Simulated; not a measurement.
# KF3Co, r2SCAN: a self-consistent calculation at fixed positions

Program: an electronic-structure code (development build), plane waves with its own PAW datasets. The cell is a slab in vacuum. It was generated, and needn't be a real material.

## Input

Lengths are in Å, energies in eV and positions fractional. Keys for the starting density, mixing and convergence are left out.

```yaml
crystal:
  lattice:
    - [4.077847, 0.0, 0.0]
    - [0.044936, -4.08219, 0.0]
    - [0.0, 0.0, 19.10282723]
  atoms:
    - { symbol: K, position: [0.968941, 0.000714, 0.55503969] }
    - { symbol: F, position: [0.513163, 0.467082, 0.54839349] }
    - { symbol: F, position: [0.493857, 0.955245, 0.44496031] }
    - { symbol: F, position: [0.931754, 0.524301, 0.44819189] }
    - { symbol: Co, position: [0.526178, 0.513774, 0.44777533] }
kpoints:
  mp_grid: { grid: [5, 5, 1], shift: [0.5, 0.5, 0.0] }
magnetization:
  spin_polarized: false
scf:
  occupations: { method: fermi_dirac }
  lower_state_search: "off"
hamiltonian:
  pseudopotentials: { kind: paw }
  xc: r2scan
efield:
  axis: 3
  dipole_correction: true
basis:
  ecutwfc: 500
```

## Result

- Free energy: -9103.7253 eV per cell, -1820.7451 eV per atom (its zero depends on the PAW datasets)
- Energy extrapolated to zero smearing: -9103.6551 eV per cell
- Valence electrons: 47
- k-points at the start of the run: 13
- Spin: not polarised

Electrons near each atom are the smooth valence density's integral over a sphere (radii in Å: K 1.40, F 0.96, Co 1.39). The spheres may overlap, only waves up to 11 Å⁻¹ are summed, and the values aren't ionic charges.

| Atom | Electrons |
|---|---|
| K 1 | 7.81 |
| F 2 | 6.72 |
| F 3 | 6.74 |
| F 4 | 6.83 |
| Co 5 | 17.49 |

Long-wave Fourier components of the smooth valence density, as its integral over the cell times exp(-iG·r), in electrons:

| h k l | d, Å | Re | Im |
|---|---|---|---|
| 0 0 1 | 19.103 | -44.1 | -5.01 |
| 0 0 2 | 9.551 | 35.8 | 9.33 |
| 0 0 3 | 6.368 | -23.9 | -12.4 |
| 0 0 4 | 4.776 | 10.2 | 13.9 |
| 0 1 0 | 4.082 | -14.0 | 2.57 |
| 1 0 0 | 4.078 | -14.5 | 6.40 |
| 0 1 1 | 3.992 | 15.0 | 2.19 |
| 0 1 -1 | 3.992 | 11.6 | -7.00 |
| 1 0 1 | 3.988 | 14.6 | -1.16 |
| 1 0 -1 | 3.988 | 12.8 | -10.9 |
| 0 0 5 | 3.821 | 2.96 | -13.6 |
| 0 1 2 | 3.754 | -14.4 | -6.55 |
| 0 1 -2 | 3.754 | -8.24 | 10.4 |
| 1 0 2 | 3.750 | -13.2 | -3.97 |

This state isn't known to be the ground state.
